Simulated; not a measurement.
# Pt4Yb2, HSE06: a self-consistent calculation at fixed positions

Program: an electronic-structure code (development build), plane waves with its own PAW datasets. The cell is a known structure type with other elements put in, at an estimated volume. It was generated, and needn't be a real material.

## Input

Lengths are in Å, energies in eV and positions fractional. Keys for the starting density, mixing and convergence are left out.

```yaml
crystal:
  lattice:
    - [0.0, 3.800101, 3.800101]
    - [3.800101, 0.0, 3.800101]
    - [3.800101, 3.800101, 0.0]
  atoms:
    - { symbol: Pt, position: [0.625, 0.625, 0.625] }
    - { symbol: Pt, position: [0.125, 0.625, 0.625] }
    - { symbol: Pt, position: [0.625, 0.625, 0.125] }
    - { symbol: Pt, position: [0.625, 0.125, 0.625] }
    - { symbol: Yb, position: [0.0, 0.0, 0.0], spin: 1.0 }
    - { symbol: Yb, position: [0.25, 0.25, 0.25], spin: 1.0 }
kpoints:
  mp_grid: { grid: [3, 3, 3], shift: [0, 0, 0] }
magnetization:
  spin_polarized: true
scf:
  occupations: { method: fermi_dirac }
hamiltonian:
  pseudopotentials: { kind: paw }
  xc: hse06
basis:
  ecutwfc: 420
```

## Result

The hybrid ran on the mesh above. Its free energy and density were then corrected to a 4×4×4 mesh, by adding the change that a PBE run showed between the two meshes.

- Free energy: -77694.7152 eV per cell, -12949.1192 eV per atom (its zero depends on the PAW datasets)
- Valence electrons: 120
- k-points at the start of the run: 4
- Spin: collinear, with every site's spin moment under 0.01 μB

Electrons near each atom are the smooth valence density's integral over a sphere (radii in Å: Pt 1.40, Yb 1.40). The spheres may overlap, only waves up to 11 Å⁻¹ are summed, and the values aren't ionic charges.

| Atom | Electrons |
|---|---|
| Pt 1 | 17.20 |
| Pt 2 | 17.20 |
| Pt 3 | 17.20 |
| Pt 4 | 17.20 |
| Yb 5 | 22.17 |
| Yb 6 | 22.17 |

Long-wave Fourier components of the smooth valence density, as its integral over the cell times exp(-iG·r), in electrons:

| h k l | d, Å | Re | Im |
|---|---|---|---|
| 0 0 1 | 4.388 | -0.30 | 0.30 |
| 0 1 0 | 4.388 | -0.30 | 0.30 |
| 1 0 0 | 4.388 | -0.30 | 0.30 |
| 1 1 1 | 4.388 | -0.30 | -0.30 |
| 0 1 -1 | 2.687 | 30.8 | 0.00 |
| 1 0 -1 | 2.687 | 30.8 | 0.00 |
| 1 1 2 | 2.687 | 30.8 | 0.00 |
| 1 -1 0 | 2.687 | 30.8 | 0.00 |
| 1 2 1 | 2.687 | 30.8 | 0.00 |
| 2 1 1 | 2.687 | 30.8 | 0.00 |
| 1 1 -1 | 2.292 | 24.9 | -24.9 |
| 1 2 0 | 2.292 | 24.9 | 24.9 |
| 2 1 0 | 2.292 | 24.9 | 24.9 |
| 2 2 1 | 2.292 | 24.9 | -24.9 |

This state isn't known to be the ground state.
